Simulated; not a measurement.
# Ti4B4O12, PBE +U: a self-consistent calculation at fixed positions

Program: an electronic-structure code (development build), plane waves with its own PAW datasets. The cell is a known structure type with other elements put in, at an estimated volume. It was generated, and needn't be a real material.

## Input

Lengths are in Å, energies in eV and positions fractional. Keys for the starting density, mixing and convergence are left out.

```yaml
crystal:
  lattice:
    - [4.74848426, 0.0, 0.0]
    - [-2.37424263, 4.11231173, 0.0]
    - [0.0, -5.48307629, 9.91441967]
  atoms:
    - { symbol: Ti, position: [0.0, 0.0, 0.0], spin: 1.0 }
    - { symbol: Ti, position: [0.0, 0.0, 0.5], spin: 1.0 }
    - { symbol: Ti, position: [0.5, 0.0, 0.25], spin: 1.0 }
    - { symbol: Ti, position: [0.5, 0.0, 0.75], spin: 1.0 }
    - { symbol: B, position: [0.25, 0.5, 0.375] }
    - { symbol: B, position: [0.25, 0.5, 0.875] }
    - { symbol: B, position: [0.75, 0.5, 0.125] }
    - { symbol: B, position: [0.75, 0.5, 0.625] }
    - { symbol: O, position: [0.54838, 0.5, 0.375] }
    - { symbol: O, position: [0.54838, 0.5, 0.875] }
    - { symbol: O, position: [0.25, 0.79838, 0.375] }
    - { symbol: O, position: [0.25, 0.79838, 0.875] }
    - { symbol: O, position: [0.95162, 0.20162, 0.375] }
    - { symbol: O, position: [0.95162, 0.20162, 0.875] }
    - { symbol: O, position: [0.45162, 0.5, 0.125] }
    - { symbol: O, position: [0.45162, 0.5, 0.625] }
    - { symbol: O, position: [0.75, 0.20162, 0.125] }
    - { symbol: O, position: [0.75, 0.20162, 0.625] }
    - { symbol: O, position: [0.04838, 0.79838, 0.125] }
    - { symbol: O, position: [0.04838, 0.79838, 0.625] }
kpoints:
  mp_grid: { grid: [5, 5, 2], shift: [0.0, 0.5, 0.0] }
magnetization:
  spin_polarized: true
scf:
  occupations: { method: fermi_dirac }
hamiltonian:
  pseudopotentials: { kind: paw }
  xc: pbe
  hubbard:
    projectors: atomic
    sites: [{ species: Ti, l: d, u: 3.7, j: 0.64 }]
total_charge: -1
basis:
  ecutwfc: 420
```

## Result

- Free energy: -17432.2151 eV per cell, -871.6108 eV per atom (its zero depends on the PAW datasets)
- Energy extrapolated to zero smearing: -17432.1482 eV per cell
- Valence electrons: 133
- k-points at the start of the run: 26 (the crystal's symmetry wasn't imposed)
- Spin: collinear
- Total spin moment of the cell: about 5.0 μB

Electrons near each atom are the smooth valence density's integral over a sphere (radii in Å: Ti 1.40, B 1.15, O 0.95). The spheres may overlap, only waves up to 11 Å⁻¹ are summed, and the values aren't ionic charges. The spin moments are the program's own, from other spheres that don't overlap.

| Atom | Electrons | Spin moment, μB |
|---|---|---|
| Ti 1 | 11.28 | 0.91 |
| Ti 2 | 11.28 | 0.91 |
| Ti 3 | 11.28 | 0.91 |
| Ti 4 | 11.28 | 0.91 |
| B 5 | 4.86 | 0.01 |
| B 6 | 4.86 | 0.01 |
| B 7 | 4.86 | 0.01 |
| B 8 | 4.86 | 0.01 |
| O 9 | 5.90 | -0.02 |
| O 10 | 5.90 | -0.02 |
| O 11 | 5.90 | -0.01 |
| O 12 | 5.90 | -0.01 |
| O 13 | 5.90 | -0.01 |
| O 14 | 5.90 | -0.01 |
| O 15 | 5.90 | -0.02 |
| O 16 | 5.90 | -0.02 |
| O 17 | 5.90 | -0.01 |
| O 18 | 5.90 | -0.01 |
| O 19 | 5.90 | -0.01 |
| O 20 | 5.90 | -0.01 |

Long-wave Fourier components of the smooth valence density, as its integral over the cell times exp(-iG·r), in electrons:

| h k l | d, Å | Re | Im |
|---|---|---|---|
| 1 -1 0 | 3.964 | -0.06 | 0.00 |
| 1 0 0 | 3.964 | 0.06 | 0.00 |
| 0 1 0 | 3.599 | 18.7 | 0.00 |
| 1 -1 2 | 3.599 | 18.9 | 0.00 |
| 1 0 -2 | 3.599 | 18.9 | 0.00 |
| 1 -1 -2 | 2.758 | 38.1 | 0.00 |
| 1 0 2 | 2.758 | 38.1 | 0.00 |
| 0 1 -4 | 2.758 | 38.1 | 0.00 |
| 0 0 4 | 2.479 | -25.5 | 0.00 |
| 1 0 -4 | 2.410 | -0.28 | 0.00 |
| 1 -1 4 | 2.410 | 0.28 | 0.00 |
| 1 -2 2 | 2.374 | 5.03 | 0.00 |
| 1 1 -2 | 2.374 | 5.03 | 0.00 |
| 2 -1 0 | 2.374 | 5.21 | 0.00 |

This state isn't known to be the ground state.
